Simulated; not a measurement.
# ScCu, r2SCAN: a self-consistent calculation at fixed positions

Program: an electronic-structure code (development build), plane waves with its own PAW datasets. The cell is a known structure type with other elements put in, then strained and with its atoms displaced. It was generated, and needn't be a real material.

## Input

Lengths are in Å, energies in eV and positions fractional. Keys for the starting density, mixing and convergence are left out.

```yaml
crystal:
  lattice:
    - [3.200117, 0.01076, 0.011506]
    - [0.01076, 3.254324, -0.039022]
    - [0.011506, -0.039022, 3.231681]
  atoms:
    - { symbol: Sc, position: [0.555113, 0.501197, 0.511804] }
    - { symbol: Cu, position: [0.023011, 0.106324, 0.982069] }
kpoints:
  mp_grid: { grid: [6, 6, 6], shift: [0.0, 0.0, 0.0] }
magnetization:
  spin_polarized: false
scf:
  occupations: { method: methfessel_paxton, width: 0.1326 }
  lower_state_search: "off"
hamiltonian:
  pseudopotentials: { kind: paw }
  xc: r2scan
basis:
  ecutwfc: 500
```

## Result

- Free energy: -8772.0964 eV per cell, -4386.0482 eV per atom (its zero depends on the PAW datasets)
- Energy extrapolated to zero smearing: -8772.0967 eV per cell
- Valence electrons: 30
- k-points at the start of the run: 112
- Spin: not polarised

Electrons near each atom are the smooth valence density's integral over a sphere (radii in Å: Sc 1.40, Cu 1.40). The spheres may overlap, only waves up to 11 Å⁻¹ are summed, and the values aren't ionic charges.

| Atom | Electrons |
|---|---|
| Sc 1 | 9.62 |
| Cu 2 | 18.65 |

Long-wave Fourier components of the smooth valence density, as its integral over the cell times exp(-iG·r), in electrons:

| h k l | d, Å | Re | Im |
|---|---|---|---|
| 0 1 0 | 3.254 | 5.14 | -9.36 |
| 0 0 1 | 3.231 | 8.33 | 2.20 |
| 1 0 0 | 3.200 | 8.64 | 0.10 |
| 0 1 -1 | 2.321 | 13.8 | -8.56 |
| 1 1 0 | 2.289 | 13.1 | -10.7 |
| 1 0 1 | 2.282 | 16.8 | -2.34 |
| 1 -1 0 | 2.274 | 15.2 | 4.66 |
| 0 1 1 | 2.265 | 15.3 | -6.95 |
| 1 0 -1 | 2.265 | 16.6 | -4.43 |
| 1 -1 1 | 1.879 | 5.13 | 7.88 |
| 1 1 -1 | 1.878 | 2.81 | -7.51 |
| 1 1 1 | 1.858 | 4.74 | -5.30 |
| 1 -1 -1 | 1.841 | 6.11 | 5.16 |
| 0 2 0 | 1.627 | 5.02 | -9.19 |

This state isn't known to be the ground state.
